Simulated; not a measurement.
# O4Ba2Hf, revPBE0: a self-consistent calculation at fixed positions

Program: an electronic-structure code (development build), plane waves with its own PAW datasets. The cell is a known structure type with other elements put in, at an estimated volume. It was generated, and needn't be a real material.

## Input

Lengths are in Å, energies in eV and positions fractional. Keys for the starting density, mixing and convergence are left out.

```yaml
crystal:
  lattice:
    - [0.0, 4.26418, 0.0]
    - [4.26418, 0.0, 0.0]
    - [2.13209, 2.13209, -6.889929]
  atoms:
    - { symbol: O, position: [0.172, 0.172, 0.656] }
    - { symbol: O, position: [0.828, 0.828, 0.344] }
    - { symbol: Ba, position: [0.3524, 0.3524, 0.2952] }
    - { symbol: Ba, position: [0.6476, 0.6476, 0.7048] }
    - { symbol: Hf, position: [0.0, 0.0, 0.0] }
    - { symbol: O, position: [0.5, 0.0, 0.0] }
    - { symbol: O, position: [0.0, 0.5, 0.0] }
kpoints:
  mp_grid: { grid: [3, 3, 2], shift: [0, 0, 0] }
magnetization:
  spin_polarized: false
scf:
  occupations: { method: fermi_dirac }
hamiltonian:
  pseudopotentials: { kind: paw }
  xc: revpbe0
basis:
  ecutwfc: 420
```

## Result

The hybrid ran on the mesh above. Its free energy and density were then corrected to a 5×5×3 mesh, by adding the change that a revPBE run showed between the two meshes.

- Free energy: -29927.2181 eV per cell, -4275.3169 eV per atom (its zero depends on the PAW datasets)
- Valence electrons: 70
- k-points at the start of the run: 8
- Spin: not polarised

Electrons near each atom are the smooth valence density's integral over a sphere (radii in Å: O 0.95, Ba 1.40, Hf 1.40). The spheres may overlap, only waves up to 11 Å⁻¹ are summed, and the values aren't ionic charges.

| Atom | Electrons |
|---|---|
| O 1 | 5.62 |
| O 2 | 5.62 |
| Ba 3 | 7.38 |
| Ba 4 | 7.38 |
| Hf 5 | 23.92 |
| O 6 | 5.75 |
| O 7 | 5.75 |

Long-wave Fourier components of the smooth valence density, as its integral over the cell times exp(-iG·r), in electrons:

| h k l | d, Å | Re | Im |
|---|---|---|---|
| 0 0 1 | 6.890 | 24.2 | 0.00 |
| 0 1 0 | 4.074 | 18.8 | 0.00 |
| 0 1 1 | 4.074 | 18.8 | 0.00 |
| 1 0 0 | 4.074 | 18.8 | 0.00 |
| 1 0 1 | 4.074 | 18.8 | 0.00 |
| 0 0 2 | 3.445 | 17.4 | 0.00 |
| 0 1 2 | 3.125 | 15.2 | 0.00 |
| 0 1 -1 | 3.125 | 15.2 | 0.00 |
| 1 0 2 | 3.125 | 15.2 | 0.00 |
| 1 0 -1 | 3.125 | 15.2 | 0.00 |
| 1 1 1 | 3.015 | 24.4 | 0.00 |
| 1 -1 0 | 3.015 | 24.4 | 0.00 |
| 1 1 0 | 2.762 | 1.20 | 0.00 |
| 1 1 2 | 2.762 | 1.20 | 0.00 |

This state isn't known to be the ground state.
